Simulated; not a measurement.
# In4Au2Ca2, r2SCAN: a self-consistent calculation at fixed positions

Program: an electronic-structure code (development build), plane waves with its own PAW datasets. The cell is strained, with displaced atoms. It was generated, and needn't be a real material.

## Input

Lengths are in Å, energies in eV and positions fractional. Keys for the starting density, mixing and convergence are left out.

```yaml
crystal:
  lattice:
    - [4.70805, -0.000675, -0.036058]
    - [2.35482, -5.549271, -0.058253]
    - [0.060026, -0.056863, -7.795441]
  atoms:
    - { symbol: In, position: [0.34717, 0.254603, 0.948006] }
    - { symbol: In, position: [0.635713, 0.718693, 0.430915] }
    - { symbol: In, position: [0.613059, 0.742011, 0.055898] }
    - { symbol: In, position: [0.353558, 0.298635, 0.561018] }
    - { symbol: Au, position: [0.800419, 0.430256, 0.745764] }
    - { symbol: Au, position: [0.185502, 0.579152, 0.236149] }
    - { symbol: Ca, position: [0.056197, 0.905056, 0.731655] }
    - { symbol: Ca, position: [0.930269, 0.163932, 0.268592] }
kpoints:
  mp_grid: { grid: [4, 3, 3], shift: [0.5, 0.0, 0.0] }
magnetization:
  spin_polarized: false
scf:
  occupations: { method: fermi_dirac }
  lower_state_search: "off"
hamiltonian:
  pseudopotentials: { kind: paw }
  xc: r2scan
basis:
  ecutwfc: 500
```

## Result

- Free energy: -52422.2318 eV per cell, -6552.7790 eV per atom (its zero depends on the PAW datasets)
- Energy extrapolated to zero smearing: -52422.1855 eV per cell
- Valence electrons: 110
- k-points at the start of the run: 18
- Spin: not polarised

Electrons near each atom are the smooth valence density's integral over a sphere (radii in Å: In 1.40, Au 1.40, Ca 1.40). The spheres may overlap, only waves up to 11 Å⁻¹ are summed, and the values aren't ionic charges.

| Atom | Electrons |
|---|---|
| In 1 | 11.46 |
| In 2 | 11.46 |
| In 3 | 11.46 |
| In 4 | 11.47 |
| Au 5 | 17.88 |
| Au 6 | 17.89 |
| Ca 7 | 8.35 |
| Ca 8 | 8.35 |

Long-wave Fourier components of the smooth valence density, as its integral over the cell times exp(-iG·r), in electrons:

| h k l | d, Å | Re | Im |
|---|---|---|---|
| 0 0 1 | 7.794 | -0.38 | -0.76 |
| 0 1 0 | 5.548 | -24.8 | -1.24 |
| 0 1 1 | 4.551 | 19.6 | 2.55 |
| 0 1 -1 | 4.489 | -15.8 | -0.67 |
| 1 1 0 | 4.334 | -9.41 | -3.88 |
| 1 0 0 | 4.334 | -1.66 | -1.03 |
| 0 0 2 | 3.897 | -14.3 | -2.89 |
| 1 1 1 | 3.820 | 9.10 | 1.18 |
| 1 0 1 | 3.801 | -13.0 | -2.31 |
| 1 0 -1 | 3.774 | 9.23 | -2.73 |
| 1 1 -1 | 3.756 | -16.0 | -1.41 |
| 0 1 2 | 3.211 | 12.5 | 3.14 |
| 0 1 -2 | 3.167 | 9.62 | -2.18 |
| 1 1 2 | 2.927 | -21.6 | -0.17 |

This state isn't known to be the ground state.
